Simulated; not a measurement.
# PdTi, PBE +U with spin-orbit coupling: a self-consistent calculation at fixed positions

Program: an electronic-structure code (development build), plane waves with its own PAW datasets. The cell is a known structure type with other elements put in, then strained and with its atoms displaced. It was generated, and needn't be a real material.

## Input

Lengths are in Å, energies in eV and positions fractional. Keys for the starting density, mixing and convergence are left out.

```yaml
crystal:
  lattice:
    - [3.142176, 0.016015, 0.051878]
    - [0.016015, 3.111282, -0.001292]
    - [0.051878, -0.001292, 3.165815]
  atoms:
    - { symbol: Pd, position: [0.975576, 0.103757, 0.059278], spin: 1, spin_axis: [0.01638, -0.00041, 0.99987] }
    - { symbol: Ti, position: [0.539068, 0.541956, 0.531198], spin: 1, spin_axis: [0.01638, -0.00041, 0.99987] }
kpoints:
  mp_grid: { grid: [6, 6, 6], shift: [0.0, 0.5, 0.5] }
magnetization:
  noncollinear: true
  spin_orbit: true
scf:
  occupations: { method: fermi_dirac }
hamiltonian:
  pseudopotentials: { kind: paw_fr }
  xc: pbe
  hubbard:
    projectors: all-electron-ortho-atomic
    sites: [{ species: Ti, l: d, u_eff: 1.53 }]
basis:
  ecutwfc: 420
```

## Result

- Free energy: -9473.8672 eV per cell, -4736.9336 eV per atom (its zero depends on the PAW datasets)
- Energy extrapolated to zero smearing: -9473.8264 eV per cell
- Valence electrons: 30
- k-points at the start of the run: 216
- Spin: spinor wavefunctions
- Total spin moment of the cell: about (0.0, 0.0, 0.9) μB

Electrons near each atom are the smooth valence density's integral over a sphere (radii in Å: Pd 1.40, Ti 1.40). The spheres may overlap, only waves up to 11 Å⁻¹ are summed, and the values aren't ionic charges. The spin moments are the program's own, under a smooth weight round each atom that overlaps its neighbours', so an atom can show some of a neighbour's spin and they needn't add up to the total.

| Atom | Electrons | Spin moment (x, y, z), μB |
|---|---|---|
| Pd 1 | 17.54 | 0.00, 0.00, 0.09 |
| Ti 2 | 11.01 | 0.01, 0.00, 0.63 |

Eigenvalues of the Hubbard occupation matrices (spin and orbital together):

- Ti 2 3d: 0.11 0.13 0.26 0.27 0.27 0.29 0.34 0.39 0.43 0.50

Long-wave Fourier components of the smooth valence density, as its integral over the cell times exp(-iG·r), in electrons:

| h k l | d, Å | Re | Im |
|---|---|---|---|
| 0 0 1 | 3.164 | 3.86 | -2.96 |
| 1 0 0 | 3.141 | 4.63 | 3.72 |
| 0 1 0 | 3.111 | 2.30 | -5.36 |
| 1 0 1 | 2.267 | 13.6 | -4.28 |
| 1 1 0 | 2.222 | 12.2 | -6.72 |
| 0 1 -1 | 2.220 | 13.6 | -2.72 |
| 0 1 1 | 2.217 | 9.28 | -9.67 |
| 1 -1 0 | 2.199 | 11.2 | 6.16 |
| 1 0 -1 | 2.193 | 12.6 | 3.94 |
| 1 1 1 | 1.838 | 0.83 | -2.10 |
| 1 -1 1 | 1.826 | 1.52 | 3.40 |
| 1 1 -1 | 1.799 | 2.11 | 0.52 |
| 1 -1 -1 | 1.786 | -1.74 | 4.69 |
| 0 0 2 | 1.582 | 6.60 | -4.53 |

This state isn't known to be the ground state.
